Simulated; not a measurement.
# CdCl2, r2SCAN: a self-consistent calculation at fixed positions

Program: an electronic-structure code (development build), plane waves with its own PAW datasets. The cell is disordered. It was generated, and needn't be a real material.

## Input

Lengths are in Å, energies in eV and positions fractional. Keys for the starting density, mixing and convergence are left out.

```yaml
crystal:
  lattice:
    - [4.304147, 0.088998, -0.239393]
    - [-0.200064, 4.237669, 0.59905]
    - [1.029847, -0.490346, 4.482629]
  atoms:
    - { symbol: Cd, position: [0.48763, 0.017909, 0.455431] }
    - { symbol: Cl, position: [0.014546, 0.522053, 0.318313] }
    - { symbol: Cl, position: [0.588301, 0.510584, 0.923731] }
kpoints:
  mp_grid: { grid: [4, 4, 4], shift: [0.5, 0.0, 0.0] }
magnetization:
  spin_polarized: false
scf:
  occupations: { method: fermi_dirac, width: 0.0219 }
  lower_state_search: "off"
hamiltonian:
  pseudopotentials: { kind: paw }
  xc: r2scan
basis:
  ecutwfc: 500
```

## Result

- Free energy: -10436.3042 eV per cell, -3478.7681 eV per atom (its zero depends on the PAW datasets)
- Energy extrapolated to zero smearing: -10436.3024 eV per cell
- Valence electrons: 34
- k-points at the start of the run: 32
- Spin: not polarised

Electrons near each atom are the smooth valence density's integral over a sphere (radii in Å: Cd 1.40, Cl 1.28). The spheres may overlap, only waves up to 11 Å⁻¹ are summed, and the values aren't ionic charges.

| Atom | Electrons |
|---|---|
| Cd 1 | 18.24 |
| Cl 2 | 6.13 |
| Cl 3 | 6.13 |

Long-wave Fourier components of the smooth valence density, as the integral over the cell of the density times exp(-iG·r), in electrons:

| h k l | d, Å | Re | Im |
|---|---|---|---|
| 0 0 1 | 4.559 | -13.2 | -6.79 |
| 0 1 0 | 4.280 | 5.70 | -0.75 |
| 1 0 0 | 4.249 | -15.1 | 0.94 |
| 1 0 1 | 3.405 | 7.33 | 1.78 |
| 0 1 1 | 3.163 | -15.0 | -0.71 |
| 0 1 -1 | 3.081 | -14.6 | 3.67 |
| 1 -1 0 | 3.074 | -13.8 | -4.42 |
| 1 1 0 | 2.960 | -13.8 | -0.71 |
| 1 0 -1 | 2.878 | 10.0 | 3.29 |
| 1 -1 1 | 2.679 | 15.0 | 8.27 |
| 1 1 1 | 2.651 | 16.5 | 4.83 |
| 1 -1 -1 | 2.436 | 13.9 | -5.10 |
| 1 1 -1 | 2.343 | 12.0 | -7.49 |
| 0 0 2 | 2.280 | 9.04 | 9.02 |

This state isn't known to be the ground state.
